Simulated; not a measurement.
# Sr2F12Pb2, a composed functional: a self-consistent calculation at fixed positions

Program: an electronic-structure code (development build), plane waves with its own PAW datasets. The cell is strained, with displaced atoms. It was generated, and needn't be a real material.

## Input

Lengths are in Å, energies in eV and positions fractional. Keys for the starting density, mixing and convergence are left out.

```yaml
crystal:
  lattice:
    - [5.197094, -0.071588, -0.041967]
    - [-0.071588, 5.172837, -0.019017]
    - [-0.072174, -0.032705, 8.938197]
  atoms:
    - { symbol: Sr, position: [0.994153, 0.98053, 0.025614] }
    - { symbol: Sr, position: [0.977493, 0.023228, 0.507538] }
    - { symbol: F, position: [0.190795, 0.198102, 0.263079] }
    - { symbol: F, position: [0.826386, 0.149404, 0.765454] }
    - { symbol: F, position: [0.802291, 0.812892, 0.244277] }
    - { symbol: F, position: [0.173828, 0.819391, 0.737181] }
    - { symbol: F, position: [0.833591, 0.801406, 0.757887] }
    - { symbol: F, position: [0.211774, 0.830477, 0.272288] }
    - { symbol: F, position: [0.190788, 0.144115, 0.748353] }
    - { symbol: F, position: [0.806732, 0.174282, 0.258052] }
    - { symbol: F, position: [0.005109, 0.516941, 0.499059] }
    - { symbol: F, position: [0.503144, 0.021028, 0.022248] }
    - { symbol: F, position: [0.501536, 0.489813, 0.007866] }
    - { symbol: F, position: [0.466734, 0.490268, 0.492359] }
    - { symbol: Pb, position: [0.521033, 0.509406, 0.224825] }
    - { symbol: Pb, position: [0.475433, 0.524394, 0.7389] }
kpoints:
  mp_grid: { grid: [4, 4, 2], shift: [0.0, 0.0, 0.0] }
magnetization:
  spin_polarized: false
scf:
  occupations: { method: fermi_dirac }
  lower_state_search: "off"
hamiltonian:
  pseudopotentials: { kind: paw }
  xc: { exchange: r2scan, correlation: pbe }
basis:
  ecutwfc: 500
```

## Result

- Free energy: -40662.2533 eV per cell, -2541.3908 eV per atom (its zero depends on the PAW datasets)
- Energy extrapolated to zero smearing: -40662.1536 eV per cell
- Valence electrons: 132
- k-points at the start of the run: 20
- Spin: not polarised

Electrons near each atom are the smooth valence density's integral over a sphere (radii in Å: Sr 1.40, F 0.96, Pb 1.40). The spheres may overlap, only waves up to 11 Å⁻¹ are summed, and the values aren't ionic charges.

| Atom | Electrons |
|---|---|
| Sr 1 | 7.98 |
| Sr 2 | 7.98 |
| F 3 | 6.68 |
| F 4 | 6.68 |
| F 5 | 6.75 |
| F 6 | 6.72 |
| F 7 | 6.70 |
| F 8 | 6.68 |
| F 9 | 6.69 |
| F 10 | 6.72 |
| F 11 | 6.69 |
| F 12 | 6.72 |
| F 13 | 6.78 |
| F 14 | 6.70 |
| Pb 15 | 11.88 |
| Pb 16 | 11.75 |

Long-wave Fourier components of the smooth valence density, as its integral over the cell times exp(-iG·r), in electrons:

| h k l | d, Å | Re | Im |
|---|---|---|---|
| 0 0 1 | 8.937 | -0.39 | -2.60 |
| 1 0 0 | 5.195 | 0.04 | -0.85 |
| 0 1 0 | 5.171 | 3.35 | 2.44 |
| 1 0 -1 | 4.524 | -17.5 | 0.17 |
| 0 1 -1 | 4.491 | 14.6 | -0.97 |
| 0 0 2 | 4.469 | -31.3 | -5.10 |
| 0 1 1 | 4.461 | 9.05 | 0.55 |
| 1 0 1 | 4.460 | -11.4 | 7.74 |
| 1 -1 0 | 3.717 | 36.9 | 1.24 |
| 1 1 0 | 3.615 | 35.4 | 2.68 |
| 1 -1 -1 | 3.439 | 1.93 | -3.76 |
| 1 -1 1 | 3.424 | 1.70 | -1.38 |
| 1 0 -2 | 3.415 | -2.87 | -4.13 |
| 0 1 -2 | 3.394 | -7.88 | -5.17 |

This state isn't known to be the ground state.
